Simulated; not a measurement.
# CoK2F6, PBE +U: a self-consistent calculation at fixed positions

Program: an electronic-structure code (development build), plane waves with its own PAW datasets. The cell is a known structure type with other elements put in, at an estimated volume. It was generated, and needn't be a real material.

## Input

Lengths are in Å, energies in eV and positions fractional. Keys for the starting density, mixing and convergence are left out.

```yaml
crystal:
  lattice:
    - [0.0, 4.11378797, 4.11378797]
    - [4.11378797, 0.0, 4.11378797]
    - [4.11378797, 4.11378797, 0.0]
  atoms:
    - { symbol: Co, position: [0.0, 0.0, 0.0], spin: 5.0 }
    - { symbol: K, position: [0.25, 0.25, 0.25] }
    - { symbol: K, position: [0.75, 0.75, 0.75] }
    - { symbol: F, position: [0.772645558, 0.227354442, 0.227354442] }
    - { symbol: F, position: [0.227354442, 0.772645558, 0.772645558] }
    - { symbol: F, position: [0.227354442, 0.772645558, 0.227354442] }
    - { symbol: F, position: [0.772645558, 0.227354442, 0.772645558] }
    - { symbol: F, position: [0.227354442, 0.227354442, 0.772645558] }
    - { symbol: F, position: [0.772645558, 0.772645558, 0.227354442] }
kpoints:
  mp_grid: { grid: [4, 4, 4], shift: [0.0, 0.0, 0.0] }
magnetization:
  spin_polarized: true
scf:
  occupations: { method: fermi_dirac, width: 0.0354 }
hamiltonian:
  pseudopotentials: { kind: paw }
  xc: pbe
  hubbard:
    projectors: all-electron-ortho-atomic
    sites: [{ species: Co, l: d, u_eff: 1.81 }]
basis:
  ecutwfc: 420
```

## Result

- Free energy: -13054.7747 eV per cell, -1450.5305 eV per atom (its zero depends on the PAW datasets)
- Energy extrapolated to zero smearing: -13054.7747 eV per cell
- Valence electrons: 77
- k-points at the start of the run: 36 (the crystal's symmetry wasn't imposed)
- Spin: collinear
- Total spin moment of the cell: about 1.0 μB

Electrons near each atom are the smooth valence density's integral over a sphere (radii in Å: Co 1.39, K 1.40, F 0.96). The spheres may overlap, only waves up to 11 Å⁻¹ are summed, and the values aren't ionic charges. The spin moments are the program's own, from other spheres that don't overlap.

| Atom | Electrons | Spin moment, μB |
|---|---|---|
| Co 1 | 17.74 | 0.90 |
| K 2 | 7.81 | 0.00 |
| K 3 | 7.81 | 0.00 |
| F 4 | 6.64 | 0.00 |
| F 5 | 6.64 | 0.00 |
| F 6 | 6.64 | 0.00 |
| F 7 | 6.64 | 0.00 |
| F 8 | 6.64 | 0.00 |
| F 9 | 6.64 | 0.00 |

Eigenvalues of the Hubbard occupation matrices (spin up; spin down):

- Co 1 3d: 0.48 0.48 1.00 1.00 1.00; 0.23 0.39 0.39 1.00 1.00

Long-wave Fourier components of the smooth valence density, as its integral over the cell times exp(-iG·r), in electrons:

| h k l | d, Å | Re | Im |
|---|---|---|---|
| 0 0 1 | 4.750 | 19.9 | 0.00 |
| 0 1 0 | 4.750 | 19.9 | 0.00 |
| 1 0 0 | 4.750 | 19.9 | 0.00 |
| 1 1 1 | 4.750 | 19.9 | 0.00 |
| 0 1 1 | 4.114 | 14.1 | 0.00 |
| 1 0 1 | 4.114 | 14.1 | 0.00 |
| 1 1 0 | 4.114 | 14.1 | 0.00 |
| 0 1 -1 | 2.909 | 12.0 | 0.00 |
| 1 0 -1 | 2.909 | 12.0 | 0.00 |
| 1 1 2 | 2.909 | 12.0 | 0.00 |
| 1 2 1 | 2.909 | 12.0 | 0.00 |
| 1 -1 0 | 2.909 | 12.0 | 0.00 |
| 2 1 1 | 2.909 | 12.0 | 0.00 |
| 0 1 2 | 2.481 | 9.80 | 0.00 |

This state isn't known to be the ground state.
